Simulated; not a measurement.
# BiCm, r2SCAN: a self-consistent calculation at fixed positions

Program: an electronic-structure code (development build), plane waves with its own PAW datasets. The cell is strained, with displaced atoms. It was generated, and needn't be a real material.

## Input

Lengths are in Å, energies in eV and positions fractional. Keys for the starting density, mixing and convergence are left out.

```yaml
crystal:
  lattice:
    - [-0.007675, 3.207472, 3.236928]
    - [3.213293, -0.014583, 3.243835]
    - [3.182885, 3.183971, 0.015825]
  atoms:
    - { symbol: Bi, position: [0.030874, 0.064236, 0.022556] }
    - { symbol: Cm, position: [0.516445, 0.435636, 0.565391] }
kpoints:
  mp_grid: { grid: [5, 5, 5], shift: [0.5, 0.5, 0.5] }
magnetization:
  spin_polarized: true
scf:
  occupations: { method: fermi_dirac }
hamiltonian:
  pseudopotentials: { kind: paw }
  xc: r2scan
basis:
  ecutwfc: 500
```

## Result

- Free energy: -28611.6979 eV per cell, -14305.8489 eV per atom (its zero depends on the PAW datasets)
- Energy extrapolated to zero smearing: -28611.6974 eV per cell
- Valence electrons: 33
- k-points at the start of the run: 63
- Spin: collinear
- Total spin moment of the cell: about 7.0 μB

Electrons near each atom are the smooth valence density's integral over a sphere (radii in Å: Bi 1.40, Cm 1.40). The spheres may overlap, only waves up to 11 Å⁻¹ are summed, and the values aren't ionic charges. The spin moments are the program's own, from other spheres that don't overlap.

| Atom | Electrons | Spin moment, μB |
|---|---|---|
| Bi 1 | 13.19 | -0.06 |
| Cm 2 | 15.34 | 6.73 |

Long-wave Fourier components of the smooth valence density, as its integral over the cell times exp(-iG·r), in electrons:

| h k l | d, Å | Re | Im |
|---|---|---|---|
| 0 1 0 | 3.729 | -1.57 | -8.41 |
| 1 0 0 | 3.719 | -1.83 | -0.70 |
| 1 1 1 | 3.707 | -4.20 | -5.34 |
| 0 0 1 | 3.682 | -0.85 | 3.19 |
| 1 1 0 | 3.232 | 16.8 | -1.81 |
| 1 0 1 | 3.203 | 16.9 | -7.81 |
| 0 1 1 | 3.202 | 17.4 | -4.49 |
| 1 2 1 | 2.283 | 8.81 | -2.94 |
| 2 1 1 | 2.278 | 9.86 | -5.77 |
| 1 -1 0 | 2.278 | 11.3 | -2.20 |
| 0 1 -1 | 2.272 | 9.85 | 3.56 |
| 1 0 -1 | 2.267 | 11.7 | 1.76 |
| 1 1 2 | 2.251 | 9.19 | -7.42 |
| 1 2 0 | 1.950 | -1.87 | -6.84 |

This state isn't known to be the ground state. An open f shell has many self-consistent states, and a run often ends in a higher one.
